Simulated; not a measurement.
# PrSi2Os2, PBE: a self-consistent calculation at fixed positions

Program: an electronic-structure code (development build), plane waves with its own PAW datasets. The cell is strained, with displaced atoms. It was generated, and needn't be a real material.

## Input

Lengths are in Å, energies in eV and positions fractional. Keys for the starting density, mixing and convergence are left out.

```yaml
crystal:
  lattice:
    - [0.062699, 4.015375, 0.002872]
    - [4.027714, 0.062699, -0.047267]
    - [2.101349, 2.035626, -4.906636]
  atoms:
    - { symbol: Pr, position: [0.971956, 0.984988, 0.005723] }
    - { symbol: Si, position: [0.335534, 0.406181, 0.266766] }
    - { symbol: Si, position: [0.682111, 0.571175, 0.686409] }
    - { symbol: Os, position: [0.80234, 0.167953, 0.49352] }
    - { symbol: Os, position: [0.181717, 0.768378, 0.525587] }
kpoints:
  mp_grid: { grid: [5, 5, 4], shift: [0.5, 0.0, 0.5] }
magnetization:
  spin_polarized: false
scf:
  occupations: { method: fermi_dirac }
  lower_state_search: "off"
hamiltonian:
  pseudopotentials: { kind: paw }
  xc: pbe
basis:
  ecutwfc: 420
```

## Result

- Free energy: -30971.4536 eV per cell, -6194.2907 eV per atom (its zero depends on the PAW datasets)
- Energy extrapolated to zero smearing: -30971.2764 eV per cell
- Valence electrons: 53
- k-points at the start of the run: 50
- Spin: not polarised

Electrons near each atom are the smooth valence density's integral over a sphere (radii in Å: Pr 1.40, Si 1.40, Os 1.40). The spheres may overlap, only waves up to 11 Å⁻¹ are summed, and the values aren't ionic charges.

| Atom | Electrons |
|---|---|
| Pr 1 | 10.57 |
| Si 2 | 4.45 |
| Si 3 | 5.44 |
| Os 4 | 15.99 |
| Os 5 | 16.02 |

Long-wave Fourier components of the smooth valence density, as the integral over the cell of the density times exp(-iG·r), in electrons:

| h k l | d, Å | Re | Im |
|---|---|---|---|
| 0 0 1 | 4.883 | -17.5 | 1.03 |
| 0 1 1 | 3.753 | -2.43 | -1.05 |
| 1 0 0 | 3.715 | 13.8 | 1.82 |
| 1 0 1 | 3.710 | -1.51 | 0.85 |
| 0 1 0 | 3.692 | 10.8 | 1.84 |
| 1 1 1 | 2.888 | -10.2 | -1.82 |
| 1 -1 0 | 2.799 | -6.42 | 2.16 |
| 0 1 2 | 2.561 | 13.0 | 1.20 |
| 1 0 -1 | 2.531 | -1.69 | -0.17 |
| 1 0 2 | 2.526 | 7.84 | 0.48 |
| 0 1 -1 | 2.503 | 1.87 | -0.35 |
| 1 1 2 | 2.502 | 18.0 | 2.57 |
| 1 1 0 | 2.469 | 17.6 | 4.61 |
| 1 -1 -1 | 2.447 | 12.9 | -0.19 |

This state isn't known to be the ground state. Spin polarisation was switched off, and a magnetic state may lie much lower.
